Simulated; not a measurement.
# Mo2Te4, r2SCANh: a self-consistent calculation at fixed positions

Program: an electronic-structure code (development build), plane waves with its own PAW datasets. The cell is strained, with displaced atoms. It was generated, and needn't be a real material.

## Input

Lengths are in Å, energies in eV and positions fractional. Keys for the starting density, mixing and convergence are left out.

```yaml
crystal:
  lattice:
    - [1.763991, 2.911138, 0.068782]
    - [-1.752308, 2.904393, 0.086783]
    - [-0.07143, 0.356404, 14.132415]
  atoms:
    - { symbol: Mo, position: [0.304982, 0.353475, 0.255884] }
    - { symbol: Mo, position: [0.668061, 0.713606, 0.750657] }
    - { symbol: Te, position: [0.337063, 0.317502, 0.629773] }
    - { symbol: Te, position: [0.665258, 0.646677, 0.124248] }
    - { symbol: Te, position: [0.328802, 0.347631, 0.879988] }
    - { symbol: Te, position: [0.661072, 0.63658, 0.384735] }
kpoints:
  mp_grid: { grid: [4, 4, 1], shift: [0, 0, 0] }
magnetization:
  spin_polarized: false
scf:
  occupations: { method: fermi_dirac, width: 0.0608 }
hamiltonian:
  pseudopotentials: { kind: paw }
  xc: r2scanh
basis:
  ecutwfc: 500
```

## Result

The hybrid ran on the mesh above. Its free energy and density were then corrected to a 6×6×2 mesh, by adding the change that an r2SCAN run showed between the two meshes.

- Free energy: -37914.3838 eV per cell, -6319.0640 eV per atom (its zero depends on the PAW datasets)
- Valence electrons: 92
- k-points at the start of the run: 10
- Spin: not polarised

Electrons near each atom are the smooth valence density's integral over a sphere (radii in Å: Mo 1.40, Te 1.40). The spheres may overlap, only waves up to 11 Å⁻¹ are summed, and the values aren't ionic charges.

| Atom | Electrons |
|---|---|
| Mo 1 | 12.72 |
| Mo 2 | 12.87 |
| Te 3 | 14.38 |
| Te 4 | 14.26 |
| Te 5 | 14.27 |
| Te 6 | 14.27 |

Long-wave Fourier components of the smooth valence density, as its integral over the cell times exp(-iG·r), in electrons:

| h k l | d, Å | Re | Im |
|---|---|---|---|
| 0 0 1 | 14.117 | -0.37 | 0.72 |
| 0 0 2 | 7.059 | -22.9 | 0.91 |
| 0 0 3 | 4.706 | 1.05 | -1.70 |
| 0 0 4 | 3.529 | -24.3 | 3.51 |
| 1 0 0 | 3.014 | -25.7 | -0.77 |
| 0 1 0 | 3.002 | -27.6 | -0.25 |
| 1 0 1 | 2.958 | 8.96 | -1.60 |
| 0 1 1 | 2.958 | 7.22 | 4.91 |
| 1 0 -1 | 2.937 | -7.87 | 0.72 |
| 0 1 -1 | 2.916 | -8.22 | -3.83 |
| 1 1 0 | 2.905 | -25.0 | -0.26 |
| 1 1 1 | 2.875 | -11.2 | -2.69 |
| 0 0 5 | 2.824 | -1.64 | -1.99 |
| 1 1 -1 | 2.817 | 11.5 | 4.72 |

This state isn't known to be the ground state.
